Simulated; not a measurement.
# Cr3Al12, r2SCAN: a self-consistent calculation at fixed positions

Program: an electronic-structure code (development build), plane waves with its own PAW datasets. The cell is a slab in vacuum. It was generated, and needn't be a real material.

## Input

Lengths are in Å, energies in eV and positions fractional. Keys for the starting density, mixing and convergence are left out.

```yaml
crystal:
  lattice:
    - [10.551845, 0.0, 0.0]
    - [-0.783734, 5.216388, 0.0]
    - [0.0, 0.0, 20.24982825]
  atoms:
    - { symbol: Cr, position: [0.956986, 0.484841, 0.58024335] }
    - { symbol: Cr, position: [0.349904, 0.656109, 0.46357409] }
    - { symbol: Al, position: [0.115298, 0.395234, 0.48444801] }
    - { symbol: Cr, position: [0.057655, 0.867572, 0.45920719] }
    - { symbol: Al, position: [0.20402, 0.781906, 0.56138065] }
    - { symbol: Al, position: [0.94993, 0.031889, 0.54147015] }
    - { symbol: Al, position: [0.329852, 0.145392, 0.43713521] }
    - { symbol: Al, position: [0.828932, 0.519917, 0.46181427] }
    - { symbol: Al, position: [0.455052, 0.902034, 0.56360918] }
    - { symbol: Al, position: [0.878221, 0.100081, 0.41975665] }
    - { symbol: Al, position: [0.358234, 0.364597, 0.55801417] }
    - { symbol: Al, position: [0.617071, 0.914278, 0.46132013] }
    - { symbol: Al, position: [0.588546, 0.412773, 0.47285286] }
    - { symbol: Al, position: [0.739548, 0.210536, 0.55865741] }
    - { symbol: Al, position: [0.711157, 0.695499, 0.56766687] }
kpoints:
  mp_grid: { grid: [2, 4, 1], shift: [0.0, 0.5, 0.0] }
magnetization:
  spin_polarized: false
scf:
  occupations: { method: fermi_dirac }
  lower_state_search: "off"
hamiltonian:
  pseudopotentials: { kind: paw }
  xc: r2scan
efield:
  axis: 3
  dipole_correction: true
  amplitude: 0.168
basis:
  ecutwfc: 500
```

## Result

- Free energy: -16618.8443 eV per cell, -1107.9230 eV per atom (its zero depends on the PAW datasets)
- Energy extrapolated to zero smearing: -16618.5815 eV per cell
- Valence electrons: 78
- k-points at the start of the run: 4
- Spin: not polarised

Electrons near each atom are the smooth valence density's integral over a sphere (radii in Å: Cr 1.40, Al 1.40). The spheres may overlap, only waves up to 11 Å⁻¹ are summed, and the values aren't ionic charges.

| Atom | Electrons |
|---|---|
| Cr 1 | 13.11 |
| Cr 2 | 13.26 |
| Al 3 | 2.11 |
| Cr 4 | 13.28 |
| Al 5 | 1.99 |
| Al 6 | 2.38 |
| Al 7 | 1.88 |
| Al 8 | 2.14 |
| Al 9 | 1.98 |
| Al 10 | 2.00 |
| Al 11 | 1.96 |
| Al 12 | 2.04 |
| Al 13 | 2.11 |
| Al 14 | 2.21 |
| Al 15 | 2.05 |

Long-wave Fourier components of the smooth valence density, as its integral over the cell times exp(-iG·r), in electrons:

| h k l | d, Å | Re | Im |
|---|---|---|---|
| 0 0 1 | 20.250 | -71.8 | 1.51 |
| 1 0 0 | 10.435 | 15.6 | -8.17 |
| 0 0 2 | 10.125 | 55.3 | -1.30 |
| 1 0 1 | 9.276 | -18.5 | 12.2 |
| 1 0 -1 | 9.276 | -9.28 | 4.62 |
| 1 0 2 | 7.266 | 17.8 | -15.3 |
| 1 0 -2 | 7.266 | 0.70 | -2.44 |
| 0 0 3 | 6.750 | -34.2 | -1.52 |
| 1 0 3 | 5.668 | -14.2 | 16.3 |
| 1 0 -3 | 5.668 | 8.25 | 1.99 |
| 2 0 0 | 5.217 | 12.7 | 10.9 |
| 0 1 0 | 5.216 | -9.04 | 15.5 |
| 0 0 4 | 5.062 | 14.1 | 6.62 |
| 2 0 1 | 5.052 | -13.5 | -6.91 |

This state isn't known to be the ground state.
